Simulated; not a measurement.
# YAu, a composed functional: a self-consistent calculation at fixed positions

Program: an electronic-structure code (development build), plane waves with its own PAW datasets. The cell is a known structure type with other elements put in, at an estimated volume. It was generated, and needn't be a real material.

## Input

Lengths are in Å, energies in eV and positions fractional. Keys for the starting density, mixing and convergence are left out.

```yaml
crystal:
  lattice:
    - [0.0, 2.810916, 2.810916]
    - [2.810916, 0.0, 2.810916]
    - [2.810916, 2.810916, 0.0]
  atoms:
    - { symbol: "Y", position: [0.0, 0.0, 0.0] }
    - { symbol: Au, position: [0.5, 0.5, 0.5] }
kpoints:
  mp_grid: { grid: [3, 3, 3], shift: [0, 0, 0] }
magnetization:
  spin_polarized: false
scf:
  occupations: { method: fermi_dirac }
hamiltonian:
  pseudopotentials: { kind: paw }
  xc: { exchange: pbe, correlation: pbe, exx: { coeff: 0.165 } }
basis:
  ecutwfc: 420
```

## Result

The hybrid ran on the mesh above. Its free energy and density were then corrected to a 6×6×6 mesh, by adding the change that a PBE run showed between the two meshes.

- Free energy: -17000.5249 eV per cell, -8500.2624 eV per atom (its zero depends on the PAW datasets)
- Valence electrons: 30
- k-points at the start of the run: 4
- Spin: not polarised

Electrons near each atom are the smooth valence density's integral over a sphere (radii in Å: Y 1.40, Au 1.40). The spheres may overlap, only waves up to 11 Å⁻¹ are summed, and the values aren't ionic charges.

| Atom | Electrons |
|---|---|
| Y 1 | 8.99 |
| Au 2 | 18.12 |

Long-wave Fourier components of the smooth valence density, as the integral over the cell of the density times exp(-iG·r), in electrons:

| h k l | d, Å | Re | Im |
|---|---|---|---|
| 0 0 1 | 3.246 | -6.82 | 0.00 |
| 0 1 0 | 3.246 | -6.82 | 0.00 |
| 1 0 0 | 3.246 | -6.82 | 0.00 |
| 1 1 1 | 3.246 | -6.82 | 0.00 |
| 0 1 1 | 2.811 | 15.8 | 0.00 |
| 1 0 1 | 2.811 | 15.8 | 0.00 |
| 1 1 0 | 2.811 | 15.8 | 0.00 |
| 0 1 -1 | 1.988 | 9.76 | 0.00 |
| 1 0 -1 | 1.988 | 9.76 | 0.00 |
| 1 1 2 | 1.988 | 9.76 | 0.00 |
| 1 2 1 | 1.988 | 9.76 | 0.00 |
| 1 -1 0 | 1.988 | 9.76 | 0.00 |
| 2 1 1 | 1.988 | 9.76 | 0.00 |
| 0 1 2 | 1.695 | -3.13 | 0.00 |

This state isn't known to be the ground state.
